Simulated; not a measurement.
# Cu6Ga2, PBE: a self-consistent calculation at fixed positions

Program: an electronic-structure code (development build), plane waves with its own PAW datasets. The cell is a known structure type with other elements put in, at an estimated volume. It was generated, and needn't be a real material.

## Input

Lengths are in Å, energies in eV and positions fractional. Keys for the starting density, mixing and convergence are left out.

```yaml
crystal:
  lattice:
    - [4.169634, 0.0, 0.0]
    - [-2.084817, 3.611013, 0.0]
    - [0.0, 0.0, 7.322334]
  atoms:
    - { symbol: Cu, position: [0.0, 0.0, 0.2] }
    - { symbol: Cu, position: [0.0, 0.0, 0.8] }
    - { symbol: Ga, position: [0.3333, 0.6667, 0.29] }
    - { symbol: Ga, position: [0.6667, 0.3333, 0.71] }
    - { symbol: Cu, position: [0.3333, 0.6667, 0.58] }
    - { symbol: Cu, position: [0.6667, 0.3333, 0.42] }
    - { symbol: Cu, position: [0.3333, 0.6667, 0.96] }
    - { symbol: Cu, position: [0.6667, 0.3333, 0.04] }
kpoints:
  mp_grid: { grid: [5, 5, 3], shift: [0.0, 0.0, 0.5] }
magnetization:
  spin_polarized: false
scf:
  occupations: { method: fermi_dirac }
  lower_state_search: "off"
hamiltonian:
  pseudopotentials: { kind: paw }
  xc: pbe
basis:
  ecutwfc: 420
```

## Result

- Free energy: -47316.0607 eV per cell, -5914.5076 eV per atom (its zero depends on the PAW datasets)
- Energy extrapolated to zero smearing: -47316.0141 eV per cell
- Valence electrons: 140
- k-points at the start of the run: 24
- Spin: not polarised

Electrons near each atom are the smooth valence density's integral over a sphere (radii in Å: Cu 1.40, Ga 1.40). The spheres may overlap, only waves up to 11 Å⁻¹ are summed, and the values aren't ionic charges.

| Atom | Electrons |
|---|---|
| Cu 1 | 18.59 |
| Cu 2 | 18.59 |
| Ga 3 | 12.62 |
| Ga 4 | 12.62 |
| Cu 5 | 18.80 |
| Cu 6 | 18.80 |
| Cu 7 | 18.70 |
| Cu 8 | 18.70 |

Long-wave Fourier components of the smooth valence density, as its integral over the cell times exp(-iG·r), in electrons:

| h k l | d, Å | Re | Im |
|---|---|---|---|
| 0 0 1 | 7.322 | 8.47 | 0.00 |
| 0 0 2 | 3.661 | 1.59 | 0.00 |
| 1 0 0 | 3.611 | -9.91 | 0.00 |
| 0 1 0 | 3.611 | -9.91 | 0.00 |
| 1 -1 0 | 3.611 | -9.96 | 0.00 |
| 1 0 1 | 3.239 | 13.4 | 0.00 |
| 1 0 -1 | 3.239 | 7.09 | 0.00 |
| 0 1 1 | 3.239 | 7.09 | 0.00 |
| 0 1 -1 | 3.239 | 13.4 | 0.00 |
| 1 -1 1 | 3.239 | 7.10 | 0.00 |
| 1 -1 -1 | 3.239 | 13.4 | 0.00 |
| 0 1 2 | 2.571 | -32.0 | 0.00 |
| 0 1 -2 | 2.571 | -35.0 | 0.00 |
| 1 0 2 | 2.571 | -35.0 | 0.00 |

This state isn't known to be the ground state.
